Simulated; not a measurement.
# CoK7F8, r2SCAN: a self-consistent calculation at fixed positions

Program: an electronic-structure code (development build), plane waves with its own PAW datasets. The cell is a crystal's, with a point defect. It was generated, and needn't be a real material.

## Input

Lengths are in Å, energies in eV and positions fractional. Keys for the starting density, mixing and convergence are left out.

```yaml
crystal:
  lattice:
    - [0.0, 5.34081355, 5.34081355]
    - [5.34081355, 0.0, 5.34081355]
    - [5.34081355, 5.34081355, 0.0]
  atoms:
    - { symbol: Co, position: [0.0, 0.0, 0.0], spin: 3.0 }
    - { symbol: K, position: [0.0, 0.0, 0.5] }
    - { symbol: K, position: [0.0, 0.5, 0.0] }
    - { symbol: K, position: [0.0, 0.5, 0.5] }
    - { symbol: K, position: [0.5, 0.0, 0.0] }
    - { symbol: K, position: [0.5, 0.0, 0.5] }
    - { symbol: K, position: [0.5, 0.5, 0.0] }
    - { symbol: K, position: [0.5, 0.5, 0.5] }
    - { symbol: F, position: [0.25, 0.25, 0.25] }
    - { symbol: F, position: [0.25573204, 0.25573204, 0.74426796] }
    - { symbol: F, position: [0.25573204, 0.74426796, 0.25573204] }
    - { symbol: F, position: [0.25573204, 0.74426796, 0.74426796] }
    - { symbol: F, position: [0.74426796, 0.25573204, 0.25573204] }
    - { symbol: F, position: [0.74426796, 0.25573204, 0.74426796] }
    - { symbol: F, position: [0.74426796, 0.74426796, 0.25573204] }
    - { symbol: F, position: [0.75, 0.75, 0.75] }
kpoints:
  mp_grid: { grid: [3, 3, 3], shift: [0.0, 0.0, 0.0] }
magnetization:
  spin_polarized: true
scf:
  occupations: { method: fermi_dirac }
hamiltonian:
  pseudopotentials: { kind: paw }
  xc: r2scan
basis:
  ecutwfc: 500
total_charge: 1
```

## Result

- Free energy: -22428.3156 eV per cell, -1401.7697 eV per atom (its zero depends on the PAW datasets)
- Energy extrapolated to zero smearing: -22428.3060 eV per cell
- Valence electrons: 135
- k-points at the start of the run: 14 (the crystal's symmetry wasn't imposed)
- Spin: collinear
- Total spin moment of the cell: about 3.0 μB

Electrons near each atom are the smooth valence density's integral over a sphere (radii in Å: Co 1.39, K 1.40, F 0.96). The spheres may overlap, only waves up to 11 Å⁻¹ are summed, and the values aren't ionic charges. The spin moments are the program's own, from other spheres that don't overlap.

| Atom | Electrons | Spin moment, μB |
|---|---|---|
| Co 1 | 15.16 | 2.79 |
| K 2 | 7.86 | 0.00 |
| K 3 | 7.86 | 0.00 |
| K 4 | 7.86 | 0.00 |
| K 5 | 7.86 | 0.00 |
| K 6 | 7.86 | 0.00 |
| K 7 | 7.86 | 0.00 |
| K 8 | 7.86 | 0.00 |
| F 9 | 6.71 | 0.00 |
| F 10 | 6.67 | 0.03 |
| F 11 | 6.67 | 0.03 |
| F 12 | 6.67 | 0.03 |
| F 13 | 6.67 | 0.03 |
| F 14 | 6.67 | 0.03 |
| F 15 | 6.67 | 0.03 |
| F 16 | 6.71 | 0.00 |

Long-wave Fourier components of the smooth valence density, as its integral over the cell times exp(-iG·r), in electrons:

| h k l | d, Å | Re | Im |
|---|---|---|---|
| 0 0 1 | 6.167 | 6.17 | 0.00 |
| 0 1 0 | 6.167 | 6.17 | 0.00 |
| 1 0 0 | 6.167 | 6.17 | 0.00 |
| 1 1 1 | 6.167 | 6.17 | 0.00 |
| 0 1 1 | 5.341 | 7.43 | 0.00 |
| 1 0 1 | 5.341 | 7.43 | 0.00 |
| 1 1 0 | 5.341 | 7.43 | 0.00 |
| 0 1 -1 | 3.776 | 7.54 | 0.00 |
| 1 0 -1 | 3.776 | 7.52 | 0.00 |
| 1 1 2 | 3.776 | 7.52 | 0.00 |
| 1 -1 0 | 3.776 | 7.54 | 0.00 |
| 1 2 1 | 3.776 | 7.54 | 0.00 |
| 2 1 1 | 3.776 | 7.52 | 0.00 |
| 0 1 2 | 3.221 | 7.67 | 0.00 |

This state isn't known to be the ground state.
